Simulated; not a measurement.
# Cr2Te2, PBE0: a self-consistent calculation at fixed positions

Program: an electronic-structure code (development build), plane waves with its own PAW datasets. The cell matches entry 1525990 of the Crystallography Open Database, at 1.040 times its volume per atom.

## Input

Lengths are in Å, energies in eV and positions fractional. Keys for the starting density, mixing and convergence are left out.

```yaml
crystal:
  lattice:
    - [3.84005636, 0.0, 0.0]
    - [-1.92002818, 3.32559013, 0.0]
    - [0.0, 0.0, 5.8766034]
  atoms:
    - { symbol: Cr, position: [0.0, 0.0, 0.0], spin: 2.1 }
    - { symbol: Cr, position: [0.0, 0.0, 0.5], spin: -2.1 }
    - { symbol: Te, position: [0.3333, 0.6667, 0.25] }
    - { symbol: Te, position: [0.6666, 0.3333, 0.75] }
  symmetry: { detect: false, time_reversal: true }
kpoints:
  mp_grid: { grid: [3, 3, 2], shift: [0, 0, 0] }
magnetization:
  spin_polarized: true
scf:
  occupations: { method: methfessel_paxton, width: 0.0417 }
hamiltonian:
  pseudopotentials: { kind: paw }
  xc: pbe0
basis:
  ecutwfc: 420
```

## Result

The hybrid ran on the mesh above. Its free energy and density were then corrected to a 5×5×3 mesh, by adding the change that a PBE run showed between the two meshes.

- Free energy: -20721.2965 eV per cell, -5180.3241 eV per atom (its zero depends on the PAW datasets)
- Valence electrons: 60
- k-points at the start of the run: 10
- Spin: collinear
- Total spin moment of the cell: about 0.0 μB

Electrons near each atom are the smooth valence density's integral over a sphere (radii in Å: Cr 1.40, Te 1.40). The spheres may overlap, only waves up to 11 Å⁻¹ are summed, and the values aren't ionic charges. The spin moments are the program's own, from other spheres that don't overlap.

| Atom | Electrons | Spin moment, μB |
|---|---|---|
| Cr 1 | 13.44 | 3.31 |
| Cr 2 | 13.44 | -3.31 |
| Te 3 | 14.45 | 0.00 |
| Te 4 | 14.45 | 0.00 |

Long-wave Fourier components of the smooth valence density, as its integral over the cell times exp(-iG·r), in electrons:

| h k l | d, Å | Re | Im |
|---|---|---|---|
| 0 1 0 | 3.326 | 9.77 | 0.00 |
| 1 0 0 | 3.326 | 9.79 | 0.00 |
| 1 -1 0 | 3.326 | 9.77 | 0.00 |
| 0 0 2 | 2.938 | 0.10 | 0.00 |
| 0 1 1 | 2.894 | 15.8 | 0.00 |
| 0 1 -1 | 2.894 | -15.8 | 0.00 |
| 1 0 1 | 2.894 | -15.8 | 0.00 |
| 1 0 -1 | 2.894 | 15.8 | 0.00 |
| 1 -1 1 | 2.894 | 15.8 | 0.00 |
| 1 -1 -1 | 2.894 | -15.8 | 0.00 |
| 0 1 2 | 2.202 | 21.5 | 0.00 |
| 0 1 -2 | 2.202 | 21.5 | 0.00 |
| 1 0 2 | 2.202 | 21.4 | 0.00 |
| 1 0 -2 | 2.202 | 21.4 | 0.00 |

This state isn't known to be the ground state.
